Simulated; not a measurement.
# Ag4Pb2Se4, PBEsol: a self-consistent calculation at fixed positions

Program: an electronic-structure code (development build), plane waves with its own PAW datasets. The cell is a known structure type with other elements put in, at an estimated volume. It was generated, and needn't be a real material.

## Input

Lengths are in Å, energies in eV and positions fractional. Keys for the starting density, mixing and convergence are left out.

```yaml
crystal:
  lattice:
    - [4.242915, 0.0, 0.0]
    - [0.0, 8.408312, 0.0]
    - [-2.034937, 0.0, 6.606475]
  atoms:
    - { symbol: Ag, position: [0.6297, 0.1511, 0.4081] }
    - { symbol: Ag, position: [0.3703, 0.6511, 0.0919] }
    - { symbol: Ag, position: [0.3703, 0.8489, 0.5919] }
    - { symbol: Ag, position: [0.6297, 0.3489, 0.9081] }
    - { symbol: Pb, position: [0.0, 0.0, 0.0] }
    - { symbol: Pb, position: [0.0, 0.5, 0.5] }
    - { symbol: Se, position: [0.2014, 0.3705, 0.2338] }
    - { symbol: Se, position: [0.7986, 0.8705, 0.2662] }
    - { symbol: Se, position: [0.7986, 0.6295, 0.7662] }
    - { symbol: Se, position: [0.2014, 0.1295, 0.7338] }
kpoints:
  mp_grid: { grid: [5, 2, 3], shift: [0.0, 0.5, 0.5] }
magnetization:
  spin_polarized: false
scf:
  occupations: { method: fermi_dirac }
  lower_state_search: "off"
hamiltonian:
  pseudopotentials: { kind: paw }
  xc: pbesol
basis:
  ecutwfc: 420
```

## Result

- Free energy: -75293.6902 eV per cell, -7529.3690 eV per atom (its zero depends on the PAW datasets)
- Energy extrapolated to zero smearing: -75293.6271 eV per cell
- Valence electrons: 168
- k-points at the start of the run: 8
- Spin: not polarised

Electrons near each atom are the smooth valence density's integral over a sphere (radii in Å: Ag 1.40, Pb 1.40, Se 1.40). The spheres may overlap, only waves up to 11 Å⁻¹ are summed, and the values aren't ionic charges.

| Atom | Electrons |
|---|---|
| Ag 1 | 17.94 |
| Ag 2 | 17.94 |
| Ag 3 | 17.94 |
| Ag 4 | 17.94 |
| Pb 5 | 12.08 |
| Pb 6 | 12.08 |
| Se 7 | 15.05 |
| Se 8 | 15.05 |
| Se 9 | 15.05 |
| Se 10 | 15.05 |

Long-wave Fourier components of the smooth valence density, as its integral over the cell times exp(-iG·r), in electrons:

| h k l | d, Å | Re | Im |
|---|---|---|---|
| 0 1 1 | 5.195 | -13.9 | 0.00 |
| 0 1 -1 | 5.195 | -13.9 | 0.00 |
| 0 2 0 | 4.204 | -3.04 | 0.00 |
| 1 0 0 | 4.055 | -6.68 | 0.00 |
| 1 1 0 | 3.652 | -0.03 | 0.00 |
| 1 -1 0 | 3.652 | 0.03 | 0.00 |
| 1 1 -1 | 3.630 | -9.11 | 0.00 |
| 1 -1 -1 | 3.630 | -9.11 | 0.00 |
| 0 2 1 | 3.547 | 18.7 | 0.00 |
| 0 2 -1 | 3.547 | -18.7 | 0.00 |
| 0 0 2 | 3.303 | -7.09 | 0.00 |
| 0 1 2 | 3.075 | 31.8 | 0.00 |
| 0 1 -2 | 3.075 | -31.8 | 0.00 |
| 1 0 -2 | 3.036 | 30.3 | 0.00 |

This state isn't known to be the ground state.
